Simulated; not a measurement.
# DySi2Tm2, a composed functional: a self-consistent calculation at fixed positions

Program: an electronic-structure code (development build), plane waves with its own PAW datasets. The cell is a crystal's, with a point defect. It was generated, and needn't be a real material.

## Input

Lengths are in Å, energies in eV and positions fractional. Keys for the starting density, mixing and convergence are left out.

```yaml
crystal:
  lattice:
    - [0.000175, 4.442413, -0.005687]
    - [4.427596, 0.000175, 0.002764]
    - [2.208831, 2.231692, -8.131149]
  atoms:
    - { symbol: Dy, position: [0.993054, 0.512487, 0.994768] }
    - { symbol: Si, position: [0.108506, 0.129024, 0.762508] }
    - { symbol: Si, position: [0.883839, 0.875204, 0.236384] }
    - { symbol: Tm, position: [0.318663, 0.297915, 0.358517] }
    - { symbol: Tm, position: [0.686598, 0.66946, 0.648156] }
kpoints:
  mp_grid: { grid: [4, 4, 3], shift: [0.5, 0.0, 0.0] }
magnetization:
  spin_polarized: false
scf:
  occupations: { method: fermi_dirac }
  lower_state_search: standard
hamiltonian:
  pseudopotentials: { kind: paw }
  xc: { exchange: r2scan, correlation: pbe }
basis:
  ecutwfc: 500
```

## Result

- Free energy: -37730.5773 eV per cell, -7546.1155 eV per atom (its zero depends on the PAW datasets)
- Energy extrapolated to zero smearing: -37730.1204 eV per cell
- Valence electrons: 74
- k-points at the start of the run: 24
- Spin: not polarised

Electrons near each atom are the smooth valence density's integral over a sphere (radii in Å: Dy 1.40, Si 1.40, Tm 1.40). The spheres may overlap, only waves up to 11 Å⁻¹ are summed, and the values aren't ionic charges.

| Atom | Electrons |
|---|---|
| Dy 1 | 17.79 |
| Si 2 | 3.16 |
| Si 3 | 3.12 |
| Tm 4 | 20.67 |
| Tm 5 | 20.68 |

Long-wave Fourier components of the smooth valence density, as its integral over the cell times exp(-iG·r), in electrons:

| h k l | d, Å | Re | Im |
|---|---|---|---|
| 0 0 1 | 8.130 | -7.36 | 1.16 |
| 1 0 1 | 4.288 | 1.11 | 1.94 |
| 1 0 0 | 4.282 | 4.07 | 1.00 |
| 0 1 0 | 4.273 | -26.4 | -0.33 |
| 0 1 1 | 4.271 | -29.5 | -0.80 |
| 0 0 2 | 4.065 | 1.66 | 1.33 |
| 1 0 2 | 3.440 | 45.0 | -0.51 |
| 1 0 -1 | 3.431 | 44.7 | 0.23 |
| 0 1 -1 | 3.431 | 16.9 | 5.58 |
| 0 1 2 | 3.427 | 18.0 | 2.22 |
| 1 1 1 | 3.136 | 21.3 | 2.14 |
| 1 -1 0 | 3.136 | 21.4 | -5.32 |
| 1 -1 1 | 2.928 | -31.7 | 0.78 |
| 1 1 2 | 2.927 | -29.2 | -1.10 |

This state isn't known to be the ground state.
